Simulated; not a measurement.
# Ru3Tb3Si3, PBE +U: a self-consistent calculation at fixed positions

Program: an electronic-structure code (development build), plane waves with its own PAW datasets. The cell is a known structure type with other elements put in, then strained and with its atoms displaced. It was generated, and needn't be a real material.

## Input

Lengths are in Å, energies in eV and positions fractional. Keys for the starting density, mixing and convergence are left out.

```yaml
crystal:
  lattice:
    - [3.613882, 6.364311, -0.020171]
    - [-3.511195, 6.305025, 0.06487]
    - [-0.046717, 0.014177, 3.978712]
  atoms:
    - { symbol: Ru, position: [0.248595, 0.759902, 0.986263] }
    - { symbol: Ru, position: [0.749551, 0.99939, 0.993739] }
    - { symbol: Ru, position: [0.999912, 0.250855, 0.000833] }
    - { symbol: Tb, position: [0.578804, 0.420768, 0.493727] }
    - { symbol: Tb, position: [0.412305, 0.000731, 0.503227] }
    - { symbol: Tb, position: [0.995354, 0.58909, 0.508709] }
    - { symbol: Si, position: [0.003585, 0.991396, 0.490836] }
    - { symbol: Si, position: [0.330342, 0.332105, 0.00495] }
    - { symbol: Si, position: [0.662481, 0.669668, 0.006051] }
kpoints:
  mp_grid: { grid: [3, 3, 5], shift: [0.0, 0.0, 0.0] }
magnetization:
  spin_polarized: false
scf:
  occupations: { method: fermi_dirac }
hamiltonian:
  pseudopotentials: { kind: paw }
  xc: pbe
  hubbard:
    projectors: all-electron-ortho-atomic
    sites:
      - { species: Ru, l: d, u_eff: 3.49 }
      - { species: Tb, l: f, u_eff: 7.01 }
basis:
  ecutwfc: 420
```

## Result

- Free energy: -49349.3239 eV per cell, -5483.2582 eV per atom (its zero depends on the PAW datasets)
- Energy extrapolated to zero smearing: -49349.2128 eV per cell
- Valence electrons: 117
- k-points at the start of the run: 23
- Spin: not polarised

Electrons near each atom are the smooth valence density's integral over a sphere (radii in Å: Ru 1.40, Tb 1.40, Si 1.40). The spheres may overlap, only waves up to 11 Å⁻¹ are summed, and the values aren't ionic charges.

| Atom | Electrons |
|---|---|
| Ru 1 | 15.04 |
| Ru 2 | 14.99 |
| Ru 3 | 14.99 |
| Tb 4 | 16.71 |
| Tb 5 | 16.74 |
| Tb 6 | 16.73 |
| Si 7 | 3.32 |
| Si 8 | 3.36 |
| Si 9 | 3.39 |

Eigenvalues of the Hubbard occupation matrices (for one spin):

- Ru 1 4d: 0.60 0.63 0.81 0.84 0.86
- Ru 2 4d: 0.60 0.61 0.81 0.86 0.86
- Ru 3 4d: 0.60 0.62 0.81 0.85 0.85
- Tb 4 4f: 0.01 0.01 0.02 1.00 1.00 1.00 1.00
- Tb 5 4f: 0.01 0.01 0.02 1.00 1.00 1.00 1.00
- Tb 6 4f: 0.01 0.01 0.02 1.00 1.00 1.00 1.00

Long-wave Fourier components of the smooth valence density, as its integral over the cell times exp(-iG·r), in electrons:

| h k l | d, Å | Re | Im |
|---|---|---|---|
| 1 1 0 | 6.334 | 2.06 | -0.91 |
| 1 0 0 | 6.253 | 2.11 | -0.46 |
| 0 1 0 | 6.165 | 3.02 | 1.02 |
| 0 0 1 | 3.978 | -3.57 | 1.68 |
| 2 1 0 | 3.659 | -23.9 | 1.65 |
| 1 2 0 | 3.606 | -21.7 | -1.87 |
| 1 -1 0 | 3.561 | -21.0 | -3.42 |
| 1 0 -1 | 3.383 | 16.2 | -0.54 |
| 0 1 1 | 3.380 | 15.9 | -0.14 |
| 1 1 1 | 3.380 | 15.9 | -0.91 |
| 1 1 -1 | 3.357 | 17.2 | -0.11 |
| 1 0 1 | 3.330 | 17.8 | 1.09 |
| 0 1 -1 | 3.306 | 18.9 | -1.23 |
| 2 2 0 | 3.167 | 13.0 | -0.84 |

This state isn't known to be the ground state.
